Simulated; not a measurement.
# NiFe, PBE: a self-consistent calculation at fixed positions

Program: an electronic-structure code (development build), plane waves with its own PAW datasets. The cell is a known structure type with other elements put in, at an estimated volume, with no exact symmetry. It was generated, and needn't be a real material.

## Input

Lengths are in Å, energies in eV and positions fractional. Keys for the starting density, mixing and convergence are left out.

```yaml
crystal:
  lattice:
    - [2.74761856, -0.01292149, -0.07247153]
    - [0.11808817, 2.87775992, -0.05811358]
    - [0.00907228, -0.10822577, 2.86632223]
  atoms:
    - { symbol: Ni, position: [0.975646378, 0.974679312, 0.967756769], spin: 1.5, spin_axis: [-0.31095, -0.86899, 0.38492] }
    - { symbol: Fe, position: [0.469828584, 0.524344032, 0.501316951], spin: 3.0, spin_axis: [0.94208, 0.30246, 0.14491] }
kpoints:
  mp_grid: { grid: [7, 6, 6], shift: [0.5, 0.0, 0.5] }
magnetization:
  noncollinear: true
  spin_orbit: false
scf:
  occupations: { method: methfessel_paxton, width: 0.0547 }
hamiltonian:
  pseudopotentials: { kind: paw }
  xc: pbe
basis:
  ecutwfc: 420
```

## Result

The moments were held by a constraint that the input above leaves out: spin_locking {"lock_directions": true}.

- Free energy: -10319.6611 eV per cell, -5159.8306 eV per atom (its zero depends on the PAW datasets)
- Energy extrapolated to zero smearing: -10319.6611 eV per cell
- Valence electrons: 34
- k-points at the start of the run: 126
- Spin: spinor wavefunctions
- Total spin moment of the cell: about (2.5, 0.8, 0.4) μB

Electrons near each atom are the smooth valence density's integral over a sphere (radii in Å: Ni 1.38, Fe 1.40). The spheres may overlap, only waves up to 11 Å⁻¹ are summed, and the values aren't ionic charges. The spin moments are the program's own, under a smooth weight round each atom that overlaps its neighbours', so an atom can show some of a neighbour's spin and they needn't add up to the total.

| Atom | Electrons | Spin moment (x, y, z), μB |
|---|---|---|
| Ni 1 | 18.00 | 0.07, 0.02, 0.01 |
| Fe 2 | 15.90 | 2.39, 0.77, 0.37 |

Long-wave Fourier components of the smooth valence density, as its integral over the cell times exp(-iG·r), in electrons:

| h k l | d, Å | Re | Im |
|---|---|---|---|
| 0 1 0 | 2.874 | 2.17 | 3.83 |
| 0 0 1 | 2.863 | 1.94 | 2.79 |
| 1 0 0 | 2.746 | 2.26 | -0.05 |
| 0 1 -1 | 2.089 | 19.4 | -1.73 |
| 1 1 0 | 2.022 | 18.4 | 3.54 |
| 1 0 -1 | 2.003 | 18.6 | 1.13 |
| 0 1 1 | 1.973 | 17.8 | 2.33 |
| 1 0 1 | 1.961 | 17.7 | 5.05 |
| 1 -1 0 | 1.951 | 17.9 | 2.67 |
| 1 1 -1 | 1.696 | 1.91 | 0.66 |
| 1 -1 1 | 1.631 | 2.12 | -0.51 |
| 1 1 1 | 1.610 | 0.81 | 3.98 |
| 1 -1 -1 | 1.595 | 2.10 | -3.95 |
| 0 2 0 | 1.437 | 12.3 | 0.64 |
